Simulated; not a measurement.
# Sn8Mo4, revPBE with spin-orbit coupling: a self-consistent calculation at fixed positions

Program: an electronic-structure code (development build), plane waves with its own PAW datasets. The cell is a known structure type with other elements put in, at an estimated volume. It was generated, and needn't be a real material.

## Input

Lengths are in Å, energies in eV and positions fractional. Keys for the starting density, mixing and convergence are left out.

```yaml
crystal:
  lattice:
    - [6.967495, 0.0, 0.0]
    - [0.0, 3.790766, 0.0]
    - [0.0, 0.0, 9.426934]
  atoms:
    - { symbol: Sn, position: [0.865, 0.25, 0.0407] }
    - { symbol: Sn, position: [0.635, 0.75, 0.5407] }
    - { symbol: Sn, position: [0.365, 0.25, 0.4593] }
    - { symbol: Sn, position: [0.135, 0.75, 0.9593] }
    - { symbol: Mo, position: [0.2498, 0.25, 0.1716] }
    - { symbol: Mo, position: [0.2502, 0.75, 0.6716] }
    - { symbol: Mo, position: [0.7498, 0.25, 0.3284] }
    - { symbol: Mo, position: [0.7502, 0.75, 0.8284] }
    - { symbol: Sn, position: [0.9369, 0.25, 0.6319] }
    - { symbol: Sn, position: [0.5631, 0.75, 0.1319] }
    - { symbol: Sn, position: [0.4369, 0.25, 0.8681] }
    - { symbol: Sn, position: [0.0631, 0.75, 0.3681] }
kpoints:
  mp_grid: { grid: [3, 5, 2], shift: [0.0, 0.0, 0.5] }
magnetization:
  noncollinear: true
  spin_orbit: true
scf:
  occupations: { method: fermi_dirac }
hamiltonian:
  pseudopotentials: { kind: paw_fr }
  xc: revpbe
basis:
  ecutwfc: 420
```

## Result

- Free energy: -68106.1539 eV per cell, -5675.5128 eV per atom (its zero depends on the PAW datasets)
- Energy extrapolated to zero smearing: -68106.1088 eV per cell
- Valence electrons: 168
- k-points at the start of the run: 6
- Spin: spinor wavefunctions, with every site's spin moment under 0.01 μB

Electrons near each atom are the smooth valence density's integral over a sphere (radii in Å: Sn 1.40, Mo 1.40). The spheres may overlap, only waves up to 11 Å⁻¹ are summed, and the values aren't ionic charges.

| Atom | Electrons |
|---|---|
| Sn 1 | 12.49 |
| Sn 2 | 12.49 |
| Sn 3 | 12.49 |
| Sn 4 | 12.49 |
| Mo 5 | 12.53 |
| Mo 6 | 12.53 |
| Mo 7 | 12.53 |
| Mo 8 | 12.53 |
| Sn 9 | 12.33 |
| Sn 10 | 12.33 |
| Sn 11 | 12.33 |
| Sn 12 | 12.33 |

Long-wave Fourier components of the smooth valence density, as the integral over the cell of the density times exp(-iG·r), in electrons:

| h k l | d, Å | Re | Im |
|---|---|---|---|
| 1 0 1 | 5.603 | 0.78 | 0.00 |
| 1 0 -1 | 5.603 | 0.78 | 0.00 |
| 0 0 2 | 4.713 | 10.3 | 0.00 |
| 1 0 2 | 3.904 | -2.63 | 0.00 |
| 1 0 -2 | 3.904 | 2.63 | 0.00 |
| 0 1 1 | 3.517 | -13.7 | 0.00 |
| 0 1 -1 | 3.517 | 13.7 | 0.00 |
| 2 0 0 | 3.484 | -14.4 | 0.00 |
| 2 0 1 | 3.268 | -9.65 | 0.00 |
| 2 0 -1 | 3.268 | 9.65 | 0.00 |
| 1 1 1 | 3.140 | 0.45 | 0.00 |
| 1 1 -1 | 3.140 | 0.45 | 0.00 |
| 1 -1 1 | 3.140 | -0.45 | 0.00 |
| 1 -1 -1 | 3.140 | -0.45 | 0.00 |

This state isn't known to be the ground state.
